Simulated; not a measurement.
# Si2Tm2Cu2, r2SCAN: a self-consistent calculation at fixed positions

Program: an electronic-structure code (development build), plane waves with its own PAW datasets. The cell matches entry 1542220 of the Crystallography Open Database, at 0.979 times its volume per atom.

## Input

Lengths are in Å, energies in eV and positions fractional. Keys for the starting density, mixing and convergence are left out.

```yaml
crystal:
  lattice:
    - [4.104991, 0.0, 0.0]
    - [-2.052495, 3.555027, 0.0]
    - [0.0, 0.0, 7.121673]
  atoms:
    - { symbol: Si, position: [0.3333, 0.6667, 0.75] }
    - { symbol: Si, position: [0.6666, 0.3333, 0.25] }
    - { symbol: Tm, position: [0.0, 0.0, 0.0] }
    - { symbol: Tm, position: [0.0, 0.0, 0.5] }
    - { symbol: Cu, position: [0.3333, 0.6667, 0.25] }
    - { symbol: Cu, position: [0.6666, 0.3333, 0.75] }
kpoints:
  mp_grid: { grid: [5, 5, 3], shift: [0.0, 0.0, 0.5] }
magnetization:
  spin_polarized: false
scf:
  occupations: { method: fermi_dirac }
  lower_state_search: standard
hamiltonian:
  pseudopotentials: { kind: paw }
  xc: r2scan
basis:
  ecutwfc: 500
```

## Result

- Free energy: -40387.9892 eV per cell, -6731.3315 eV per atom (its zero depends on the PAW datasets)
- Energy extrapolated to zero smearing: -40387.6721 eV per cell
- Valence electrons: 92
- k-points at the start of the run: 18
- Spin: not polarised

Electrons near each atom are the smooth valence density's integral over a sphere (radii in Å: Si 1.40, Tm 1.40, Cu 1.40). The spheres may overlap, only waves up to 11 Å⁻¹ are summed, and the values aren't ionic charges.

| Atom | Electrons |
|---|---|
| Si 1 | 3.53 |
| Si 2 | 3.53 |
| Tm 3 | 20.91 |
| Tm 4 | 20.91 |
| Cu 5 | 18.86 |
| Cu 6 | 18.86 |

Long-wave Fourier components of the smooth valence density, as its integral over the cell times exp(-iG·r), in electrons:

| h k l | d, Å | Re | Im |
|---|---|---|---|
| 0 0 2 | 3.561 | -0.12 | 0.00 |
| 0 1 0 | 3.555 | 17.1 | 0.00 |
| 1 0 0 | 3.555 | 17.1 | -0.01 |
| 1 -1 0 | 3.555 | 17.1 | -0.01 |
| 0 1 1 | 3.181 | 23.7 | 0.00 |
| 0 1 -1 | 3.181 | -23.7 | 0.00 |
| 1 0 1 | 3.181 | -23.7 | -0.01 |
| 1 0 -1 | 3.181 | 23.7 | 0.01 |
| 1 -1 1 | 3.181 | 23.7 | 0.01 |
| 1 -1 -1 | 3.181 | -23.7 | -0.01 |
| 0 1 2 | 2.516 | 42.0 | 0.00 |
| 0 1 -2 | 2.516 | 42.0 | 0.00 |
| 1 0 2 | 2.516 | 42.0 | 0.00 |
| 1 0 -2 | 2.516 | 42.0 | 0.00 |

This state isn't known to be the ground state.
